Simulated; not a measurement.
# Cs2S, PBE: a self-consistent calculation at fixed positions

Program: an electronic-structure code (development build), plane waves with its own PAW datasets. The cell is a known structure type with other elements put in, at an estimated volume. It was generated, and needn't be a real material.

## Input

Lengths are in Å, energies in eV and positions fractional. Keys for the starting density, mixing and convergence are left out.

```yaml
crystal:
  lattice:
    - [0.0, 3.924666, 3.924666]
    - [3.924666, 0.0, 3.924666]
    - [3.924666, 3.924666, 0.0]
  atoms:
    - { symbol: Cs, position: [0.25, 0.25, 0.25] }
    - { symbol: Cs, position: [0.75, 0.75, 0.75] }
    - { symbol: S, position: [0.0, 0.0, 0.0] }
kpoints:
  mp_grid: { grid: [4, 4, 4], shift: [0.0, 0.0, 0.0] }
magnetization:
  spin_polarized: false
scf:
  occupations: { method: fermi_dirac }
  lower_state_search: "off"
hamiltonian:
  pseudopotentials: { kind: paw }
  xc: pbe
basis:
  ecutwfc: 420
```

## Result

- Free energy: -12246.5402 eV per cell, -4082.1801 eV per atom (its zero depends on the PAW datasets)
- Energy extrapolated to zero smearing: -12246.5402 eV per cell
- Valence electrons: 24
- k-points at the start of the run: 8
- Spin: not polarised

Electrons near each atom are the smooth valence density's integral over a sphere (radii in Å: Cs 1.40, S 1.32). The spheres may overlap, only waves up to 11 Å⁻¹ are summed, and the values aren't ionic charges.

| Atom | Electrons |
|---|---|
| Cs 1 | 6.71 |
| Cs 2 | 6.71 |
| S 3 | 5.28 |

Long-wave Fourier components of the smooth valence density, as the integral over the cell of the density times exp(-iG·r), in electrons:

| h k l | d, Å | Re | Im |
|---|---|---|---|
| 0 1 0 | 4.532 | 4.61 | 0.00 |
| 1 0 0 | 4.532 | 4.61 | 0.00 |
| 0 0 1 | 4.532 | 4.61 | 0.00 |
| 1 1 1 | 4.532 | 4.61 | 0.00 |
| 1 1 0 | 3.925 | -5.24 | 0.00 |
| 0 1 1 | 3.925 | -5.24 | 0.00 |
| 1 0 1 | 3.925 | -5.24 | 0.00 |
| 1 -1 0 | 2.775 | 7.25 | 0.00 |
| 1 2 1 | 2.775 | 7.25 | 0.00 |
| 2 1 1 | 2.775 | 7.25 | 0.00 |
| 0 1 -1 | 2.775 | 7.25 | 0.00 |
| 1 0 -1 | 2.775 | 7.25 | 0.00 |
| 1 1 2 | 2.775 | 7.25 | 0.00 |
| 0 2 1 | 2.367 | 1.44 | 0.00 |

This state isn't known to be the ground state.
